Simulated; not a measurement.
# Ba4O4, PBE: a self-consistent calculation at fixed positions

Program: an electronic-structure code (development build), plane waves with its own PAW datasets. The cell is a slab in vacuum. It was generated, and needn't be a real material.

## Input

Lengths are in Å, energies in eV and positions fractional. Keys for the starting density, mixing and convergence are left out.

```yaml
crystal:
  lattice:
    - [3.584635, 0.0, 0.0]
    - [0.080741, 3.648915, 0.0]
    - [0.0, 0.0, 22.576115]
  atoms:
    - { symbol: Ba, position: [0.242638, 0.747712, 0.056411] }
    - { symbol: Ba, position: [0.729411, 0.224178, 0.178344] }
    - { symbol: Ba, position: [0.205687, 0.713105, 0.290839] }
    - { symbol: Ba, position: [0.748431, 0.203264, 0.406984] }
    - { symbol: O, position: [0.75181, 0.221994, 0.054777] }
    - { symbol: O, position: [0.226335, 0.736565, 0.173398] }
    - { symbol: O, position: [0.738533, 0.23822, 0.292373] }
    - { symbol: O, position: [0.236373, 0.71572, 0.408407] }
kpoints:
  mp_grid: { grid: [5, 5, 1], shift: [0.5, 0.0, 0.0] }
magnetization:
  spin_polarized: false
scf:
  occupations: { method: fermi_dirac }
  lower_state_search: "off"
hamiltonian:
  pseudopotentials: { kind: paw }
  xc: pbe
basis:
  ecutwfc: 420
```

## Result

- Free energy: -26075.6652 eV per cell, -3259.4581 eV per atom (its zero depends on the PAW datasets)
- Energy extrapolated to zero smearing: -26075.6636 eV per cell
- Valence electrons: 64
- k-points at the start of the run: 13
- Spin: not polarised

Electrons near each atom are the smooth valence density's integral over a sphere (radii in Å: Ba 1.40, O 0.95). The spheres may overlap, only waves up to 11 Å⁻¹ are summed, and the values aren't ionic charges.

| Atom | Electrons |
|---|---|
| Ba 1 | 7.54 |
| Ba 2 | 7.58 |
| Ba 3 | 7.60 |
| Ba 4 | 7.54 |
| O 5 | 5.65 |
| O 6 | 5.69 |
| O 7 | 5.72 |
| O 8 | 5.66 |

Long-wave Fourier components of the smooth valence density, as its integral over the cell times exp(-iG·r), in electrons:

| h k l | d, Å | Re | Im |
|---|---|---|---|
| 0 0 1 | 22.576 | 4.62 | -43.4 |
| 0 0 2 | 11.288 | -4.59 | -0.43 |
| 0 0 3 | 7.525 | 5.55 | -13.8 |
| 0 0 4 | 5.644 | -3.76 | -2.08 |
| 0 0 5 | 4.515 | 6.53 | -9.42 |
| 0 0 6 | 3.763 | -5.24 | -5.50 |
| 0 1 0 | 3.649 | 0.71 | 0.10 |
| 0 1 1 | 3.602 | 0.94 | -0.48 |
| 0 1 -1 | 3.602 | 0.85 | -0.40 |
| 1 0 0 | 3.584 | 1.72 | 0.20 |
| 1 0 1 | 3.539 | -0.07 | -0.78 |
| 1 0 -1 | 3.539 | -0.35 | 1.81 |
| 0 1 2 | 3.472 | 1.30 | -0.56 |
| 0 1 -2 | 3.472 | 0.80 | 1.14 |

This state isn't known to be the ground state.
